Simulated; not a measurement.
# LaO6Ba2Ru, r2SCAN: a self-consistent calculation at fixed positions

Program: an electronic-structure code (development build), plane waves with its own PAW datasets. The cell is strained, with displaced atoms. It was generated, and needn't be a real material.

## Input

Lengths are in Å, energies in eV and positions fractional. Keys for the starting density, mixing and convergence are left out.

```yaml
crystal:
  lattice:
    - [2.975559, 3.081028, 4.240081]
    - [2.965926, -3.020322, 4.220846]
    - [5.990672, 0.012722, -0.000269]
  atoms:
    - { symbol: La, position: [0.498952, 0.507072, 0.994771] }
    - { symbol: O, position: [0.208916, 0.749569, 0.296021] }
    - { symbol: O, position: [0.793793, 0.250203, 0.698536] }
    - { symbol: O, position: [0.801267, 0.253677, 0.231413] }
    - { symbol: O, position: [0.194392, 0.752175, 0.765869] }
    - { symbol: Ba, position: [0.747878, 0.739577, 0.263266] }
    - { symbol: Ba, position: [0.245572, 0.267587, 0.735447] }
    - { symbol: Ru, position: [0.008397, 0.000754, 0.494066] }
    - { symbol: O, position: [0.260912, 0.186106, 0.280355] }
    - { symbol: O, position: [0.739906, 0.80962, 0.71685] }
kpoints:
  mp_grid: { grid: [4, 4, 4], shift: [0.0, 0.5, 0.0] }
magnetization:
  spin_polarized: true
  magnetic_field: 2.91
scf:
  occupations: { method: fermi_dirac }
hamiltonian:
  pseudopotentials: { kind: paw }
  xc: r2scan
basis:
  ecutwfc: 500
```

## Result

- Free energy: -27506.5371 eV per cell, -2750.6537 eV per atom (its zero depends on the PAW datasets)
- Energy extrapolated to zero smearing: -27506.5360 eV per cell
- Valence electrons: 83
- k-points at the start of the run: 32
- Spin: collinear
- Total spin moment of the cell: about 3.0 μB

Electrons near each atom are the smooth valence density's integral over a sphere (radii in Å: La 1.40, O 0.95, Ba 1.40, Ru 1.40). The spheres may overlap, only waves up to 11 Å⁻¹ are summed, and the values aren't ionic charges. The spin moments are the program's own, from other spheres that don't overlap.

| Atom | Electrons | Spin moment, μB |
|---|---|---|
| La 1 | 8.44 | 0.01 |
| O 2 | 5.74 | 0.12 |
| O 3 | 5.72 | 0.11 |
| O 4 | 5.69 | 0.07 |
| O 5 | 5.72 | 0.08 |
| Ba 6 | 7.35 | 0.01 |
| Ba 7 | 7.35 | 0.01 |
| Ru 8 | 15.89 | 1.52 |
| O 9 | 5.75 | 0.16 |
| O 10 | 5.72 | 0.10 |

Long-wave Fourier components of the smooth valence density, as the integral over the cell of the density times exp(-iG·r), in electrons:

| h k l | d, Å | Re | Im |
|---|---|---|---|
| 1 0 0 | 4.970 | 11.4 | -0.64 |
| 0 1 0 | 4.928 | 8.47 | 0.35 |
| 0 0 1 | 4.903 | -10.9 | -0.28 |
| 1 1 1 | 4.876 | -9.69 | 0.15 |
| 1 0 1 | 4.283 | -17.7 | 0.28 |
| 0 1 1 | 4.266 | -18.1 | -0.46 |
| 1 1 0 | 4.231 | 17.3 | -1.14 |
| 1 -1 0 | 3.051 | 11.3 | -0.26 |
| 1 0 -1 | 3.020 | -11.8 | 0.50 |
| 2 1 1 | 3.013 | -12.4 | 0.81 |
| 0 1 -1 | 3.007 | -12.2 | 0.82 |
| 1 1 2 | 2.995 | 11.6 | 0.24 |
| 1 2 1 | 2.989 | -11.9 | 1.06 |
| 2 0 1 | 2.596 | 0.70 | 0.90 |

This state isn't known to be the ground state.
